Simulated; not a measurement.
# Zr4Si7Sb, BLYP: a self-consistent calculation at fixed positions

Program: an electronic-structure code (development build), plane waves with its own PAW datasets. The cell is a crystal's, with a point defect. It was generated, and needn't be a real material.

## Input

Lengths are in Å, energies in eV and positions fractional. Keys for the starting density, mixing and convergence are left out.

```yaml
crystal:
  lattice:
    - [3.760819, -0.016075, -4.197046]
    - [-3.699089, 6.550996, 0.080538]
    - [1.934266, 3.376126, 4.257987]
  atoms:
    - { symbol: Zr, position: [0.030337, 0.987964, 0.039707] }
    - { symbol: Zr, position: [0.006004, 0.498598, 0.016327] }
    - { symbol: Zr, position: [0.508196, 0.743047, 0.495315] }
    - { symbol: Zr, position: [0.507063, 0.293176, 0.483652] }
    - { symbol: Si, position: [0.395393, 0.876348, 0.869346] }
    - { symbol: Si, position: [0.401805, 0.350444, 0.887653] }
    - { symbol: Si, position: [0.912853, 0.140961, 0.404822] }
    - { symbol: Si, position: [0.940272, 0.641167, 0.435334] }
    - { symbol: Sb, position: [0.059654, 0.368035, 0.565533] }
    - { symbol: Si, position: [0.103388, 0.893654, 0.590676] }
    - { symbol: Si, position: [0.583152, 0.61734, 0.108178] }
    - { symbol: Si, position: [0.587857, 0.119537, 0.071091] }
kpoints:
  mp_grid: { grid: [4, 3, 4], shift: [0.5, 0.5, 0.0] }
magnetization:
  spin_polarized: false
scf:
  occupations: { method: fermi_dirac }
  lower_state_search: "off"
hamiltonian:
  pseudopotentials: { kind: paw }
  xc: blyp
basis:
  ecutwfc: 420
```

## Result

- Free energy: -27753.8266 eV per cell, -2312.8189 eV per atom (its zero depends on the PAW datasets)
- Energy extrapolated to zero smearing: -27753.7033 eV per cell
- Valence electrons: 91
- k-points at the start of the run: 24
- Spin: not polarised

Electrons near each atom are the smooth valence density's integral over a sphere (radii in Å: Zr 1.40, Si 1.40, Sb 1.40). The spheres may overlap, only waves up to 11 Å⁻¹ are summed, and the values aren't ionic charges.

| Atom | Electrons |
|---|---|
| Zr 1 | 10.03 |
| Zr 2 | 10.04 |
| Zr 3 | 10.00 |
| Zr 4 | 10.16 |
| Si 5 | 4.13 |
| Si 6 | 4.11 |
| Si 7 | 4.44 |
| Si 8 | 4.22 |
| Sb 9 | 14.23 |
| Si 10 | 4.29 |
| Si 11 | 3.77 |
| Si 12 | 4.00 |

Long-wave Fourier components of the smooth valence density, as its integral over the cell times exp(-iG·r), in electrons:

| h k l | d, Å | Re | Im |
|---|---|---|---|
| 0 1 0 | 6.813 | -9.34 | -7.12 |
| 0 0 1 | 5.244 | -10.1 | 0.13 |
| 1 0 0 | 5.152 | 9.19 | -5.40 |
| 0 1 1 | 4.840 | 10.9 | 3.49 |
| 1 -1 0 | 4.722 | -1.59 | 6.43 |
| 1 -1 -1 | 4.542 | 3.59 | -6.88 |
| 1 0 -1 | 4.206 | 6.06 | -0.45 |
| 0 1 -1 | 3.698 | 5.58 | 8.21 |
| 1 1 0 | 3.686 | -5.24 | -5.19 |
| 1 -2 -1 | 3.460 | 2.12 | 6.32 |
| 0 2 0 | 3.406 | -0.41 | 12.3 |
| 1 0 1 | 3.305 | 15.0 | 1.90 |
| 0 2 1 | 3.295 | 17.0 | -11.4 |
| 1 -2 0 | 3.243 | 15.0 | -7.72 |

This state isn't known to be the ground state.
